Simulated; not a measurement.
# Cd2Cr4O8, PBE: a self-consistent calculation at fixed positions

Program: an electronic-structure code (development build), plane waves with its own PAW datasets. The cell matches entry 9012052 of the Crystallography Open Database, at 0.967 times its volume per atom.

## Input

Lengths are in Å, energies in eV and positions fractional. Keys for the starting density, mixing and convergence are left out.

```yaml
crystal:
  lattice:
    - [0.0, 4.24968392, 4.24968392]
    - [4.24968392, 0.0, 4.24968392]
    - [4.24968392, 4.24968392, 0.0]
  atoms:
    - { symbol: Cd, position: [0.0, 0.0, 0.0] }
    - { symbol: Cd, position: [0.25, 0.25, 0.25] }
    - { symbol: Cr, position: [0.625, 0.625, 0.625], spin: 3.0 }
    - { symbol: Cr, position: [0.125, 0.625, 0.625], spin: -3.0 }
    - { symbol: Cr, position: [0.625, 0.625, 0.125], spin: 3.0 }
    - { symbol: Cr, position: [0.625, 0.125, 0.625], spin: -3.0 }
    - { symbol: O, position: [0.3896, 0.3896, 0.3896] }
    - { symbol: O, position: [0.4188, 0.8604, 0.8604] }
    - { symbol: O, position: [0.3896, 0.3896, 0.8312] }
    - { symbol: O, position: [0.8604, 0.4188, 0.8604] }
    - { symbol: O, position: [0.8312, 0.3896, 0.3896] }
    - { symbol: O, position: [0.8604, 0.8604, 0.8604] }
    - { symbol: O, position: [0.3896, 0.8312, 0.3896] }
    - { symbol: O, position: [0.8604, 0.8604, 0.4188] }
kpoints:
  mp_grid: { grid: [4, 4, 4], shift: [0.0, 0.0, 0.0] }
magnetization:
  spin_polarized: true
scf:
  occupations: { method: fermi_dirac }
hamiltonian:
  pseudopotentials: { kind: paw }
  xc: pbe
total_charge: -1
basis:
  ecutwfc: 420
```

## Result

- Free energy: -34548.9149 eV per cell, -2467.7796 eV per atom (its zero depends on the PAW datasets)
- Energy extrapolated to zero smearing: -34548.8258 eV per cell
- Valence electrons: 145
- k-points at the start of the run: 18
- Spin: collinear
- Total spin moment of the cell: about 0.0 μB

Electrons near each atom are the smooth valence density's integral over a sphere (radii in Å: Cd 1.40, Cr 1.40, O 0.95). The spheres may overlap, only waves up to 11 Å⁻¹ are summed, and the values aren't ionic charges. The spin moments are the program's own, from other spheres that don't overlap.

| Atom | Electrons | Spin moment, μB |
|---|---|---|
| Cd 1 | 19.23 | 0.00 |
| Cd 2 | 19.23 | 0.00 |
| Cr 3 | 14.09 | 2.42 |
| Cr 4 | 14.09 | -2.42 |
| Cr 5 | 14.09 | 2.42 |
| Cr 6 | 14.09 | -2.42 |
| O 7 | 5.78 | -0.01 |
| O 8 | 5.78 | 0.01 |
| O 9 | 5.78 | -0.01 |
| O 10 | 5.78 | 0.01 |
| O 11 | 5.78 | 0.01 |
| O 12 | 5.78 | -0.01 |
| O 13 | 5.78 | 0.01 |
| O 14 | 5.78 | -0.01 |

Long-wave Fourier components of the smooth valence density, as its integral over the cell times exp(-iG·r), in electrons:

| h k l | d, Å | Re | Im |
|---|---|---|---|
| 0 0 1 | 4.907 | -3.89 | 3.89 |
| 0 1 0 | 4.907 | -3.89 | 3.89 |
| 1 0 0 | 4.907 | -3.89 | 3.89 |
| 1 1 1 | 4.907 | -3.89 | -3.89 |
| 0 1 -1 | 3.005 | 28.1 | 0.00 |
| 1 0 -1 | 3.005 | 28.1 | 0.00 |
| 1 1 2 | 3.005 | 28.1 | 0.00 |
| 1 2 1 | 3.005 | 28.1 | 0.00 |
| 1 -1 0 | 3.005 | 28.1 | 0.00 |
| 2 1 1 | 3.005 | 28.1 | 0.00 |
| 0 1 2 | 2.563 | 22.8 | 22.8 |
| 0 2 1 | 2.563 | 22.8 | 22.8 |
| 1 0 2 | 2.563 | 22.8 | 22.8 |
| 1 1 -1 | 2.563 | 22.8 | -22.8 |

This state isn't known to be the ground state.
